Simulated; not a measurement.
# Pb2Bi2Be2O4, PBE: a self-consistent calculation at fixed positions

Program: an electronic-structure code (development build), plane waves with its own PAW datasets. The cell is a known structure type with other elements put in, then strained and with its atoms displaced. It was generated, and needn't be a real material.

## Input

Lengths are in Å, energies in eV and positions fractional. Keys for the starting density, mixing and convergence are left out.

```yaml
crystal:
  lattice:
    - [-5.171676, 0.00111, -0.003891]
    - [0.001099, -5.117055, 0.021465]
    - [2.590134, -0.024474, 5.736587]
  atoms:
    - { symbol: Pb, position: [0.405263, 0.726615, 0.793711] }
    - { symbol: Pb, position: [0.62733, 0.269163, 0.255291] }
    - { symbol: Bi, position: [0.086996, 0.746, 0.17692] }
    - { symbol: Bi, position: [0.886694, 0.292095, 0.829976] }
    - { symbol: Be, position: [0.739115, 0.750171, 0.501215] }
    - { symbol: Be, position: [0.190893, 0.231127, 0.4817] }
    - { symbol: O, position: [0.753156, 0.996627, 0.991473] }
    - { symbol: O, position: [0.265536, 0.526308, 0.005601] }
    - { symbol: O, position: [0.254761, 0.008166, 0.011331] }
    - { symbol: O, position: [0.734165, 0.491235, 0.992551] }
kpoints:
  mp_grid: { grid: [4, 4, 3], shift: [0.0, 0.5, 0.5] }
magnetization:
  spin_polarized: false
scf:
  occupations: { method: fermi_dirac, width: 0.0313 }
  lower_state_search: "off"
hamiltonian:
  pseudopotentials: { kind: paw }
  xc: pbe
basis:
  ecutwfc: 420
```

## Result

- Free energy: -51047.8288 eV per cell, -5104.7829 eV per atom (its zero depends on the PAW datasets)
- Energy extrapolated to zero smearing: -51047.8243 eV per cell
- Valence electrons: 86
- k-points at the start of the run: 24
- Spin: not polarised

Electrons near each atom are the smooth valence density's integral over a sphere (radii in Å: Pb 1.40, Bi 1.40, Be 1.31, O 0.95). The spheres may overlap, only waves up to 11 Å⁻¹ are summed, and the values aren't ionic charges.

| Atom | Electrons |
|---|---|
| Pb 1 | 12.39 |
| Pb 2 | 12.11 |
| Bi 3 | 13.22 |
| Bi 4 | 13.39 |
| Be 5 | 1.39 |
| Be 6 | 1.40 |
| O 7 | 5.81 |
| O 8 | 5.89 |
| O 9 | 5.73 |
| O 10 | 6.02 |

Long-wave Fourier components of the smooth valence density, as its integral over the cell times exp(-iG·r), in electrons:

| h k l | d, Å | Re | Im |
|---|---|---|---|
| 0 0 1 | 5.734 | 33.1 | -0.86 |
| 0 1 0 | 5.117 | -5.90 | 0.80 |
| 1 0 -1 | 4.717 | 4.29 | 1.18 |
| 1 0 0 | 4.712 | 1.16 | 3.14 |
| 0 1 1 | 3.834 | -2.62 | 0.58 |
| 0 1 -1 | 3.802 | -0.48 | 5.25 |
| 1 -1 -1 | 3.475 | 17.9 | 1.60 |
| 1 1 0 | 3.471 | 21.4 | -1.92 |
| 1 1 -1 | 3.462 | -17.2 | -0.28 |
| 1 -1 0 | 3.461 | -19.9 | -1.24 |
| 1 0 -2 | 3.076 | 10.0 | 1.81 |
| 1 0 1 | 3.072 | 3.62 | -2.39 |
| 0 0 2 | 2.867 | -3.72 | 4.63 |
| 1 -1 -2 | 2.645 | 23.3 | 4.94 |

This state isn't known to be the ground state.
